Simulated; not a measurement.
# C2H4Br2Zn2, PBE: a self-consistent calculation at fixed positions

Program: an electronic-structure code (development build), plane waves with its own PAW datasets. The cell is a known structure type with other elements put in, then strained and with its atoms displaced. It was generated, and needn't be a real material.

## Input

Lengths are in Å, energies in eV and positions fractional. Keys for the starting density, mixing and convergence are left out.

```yaml
crystal:
  lattice:
    - [7.111696, -0.002326, 0.044485]
    - [-0.001426, 4.590904, 0.042729]
    - [-1.616921, 0.049672, 5.193121]
  atoms:
    - { symbol: C, position: [0.198665, 0.867981, 0.346232] }
    - { symbol: C, position: [0.797953, 0.358438, 0.653169] }
    - { symbol: H, position: [0.148422, 0.602849, 0.288054] }
    - { symbol: H, position: [0.846746, 0.099998, 0.71422] }
    - { symbol: H, position: [0.262202, 0.886154, 0.559096] }
    - { symbol: H, position: [0.720576, 0.399548, 0.427633] }
    - { symbol: Br, position: [0.360633, 0.984021, 0.163662] }
    - { symbol: Br, position: [0.630349, 0.503571, 0.832946] }
    - { symbol: Zn, position: [0.019356, 0.040133, 0.260586] }
    - { symbol: Zn, position: [0.975305, 0.542913, 0.754643] }
kpoints:
  mp_grid: { grid: [3, 4, 4], shift: [0.5, 0.5, 0.5] }
magnetization:
  spin_polarized: false
scf:
  occupations: { method: fermi_dirac }
  lower_state_search: "off"
hamiltonian:
  pseudopotentials: { kind: paw }
  xc: pbe
basis:
  ecutwfc: 420
```

## Result

- Free energy: -12757.7096 eV per cell, -1275.7710 eV per atom (its zero depends on the PAW datasets)
- Energy extrapolated to zero smearing: -12757.6591 eV per cell
- Valence electrons: 50
- k-points at the start of the run: 24
- Spin: not polarised

Electrons near each atom are the smooth valence density's integral over a sphere (radii in Å: C 1.06, H 0.66, Br 1.40, Zn 1.40). The spheres may overlap, only waves up to 11 Å⁻¹ are summed, and the values aren't ionic charges.

| Atom | Electrons |
|---|---|
| C 1 | 4.87 |
| C 2 | 4.62 |
| H 3 | 0.67 |
| H 4 | 0.70 |
| H 5 | 0.83 |
| H 6 | 0.74 |
| Br 7 | 6.37 |
| Br 8 | 6.28 |
| Zn 9 | 12.23 |
| Zn 10 | 12.14 |

Long-wave Fourier components of the smooth valence density, as its integral over the cell times exp(-iG·r), in electrons:

| h k l | d, Å | Re | Im |
|---|---|---|---|
| 1 0 0 | 6.803 | 17.0 | 0.17 |
| 0 0 1 | 5.202 | -0.87 | 0.01 |
| 1 0 -1 | 4.874 | 10.1 | 0.25 |
| 0 1 0 | 4.590 | 0.10 | 0.69 |
| 1 1 0 | 3.814 | 5.77 | -12.3 |
| 1 -1 0 | 3.796 | -4.99 | -12.1 |
| 1 0 1 | 3.651 | -16.2 | -0.20 |
| 0 1 1 | 3.474 | -1.41 | -24.4 |
| 0 1 -1 | 3.410 | -0.25 | 25.0 |
| 2 0 0 | 3.402 | 10.2 | 0.25 |
| 1 -1 -1 | 3.365 | -0.97 | 13.1 |
| 2 0 -1 | 3.325 | 5.83 | 0.31 |
| 1 1 -1 | 3.318 | -0.80 | 13.8 |
| 1 1 1 | 2.880 | -6.29 | -12.8 |

This state isn't known to be the ground state.
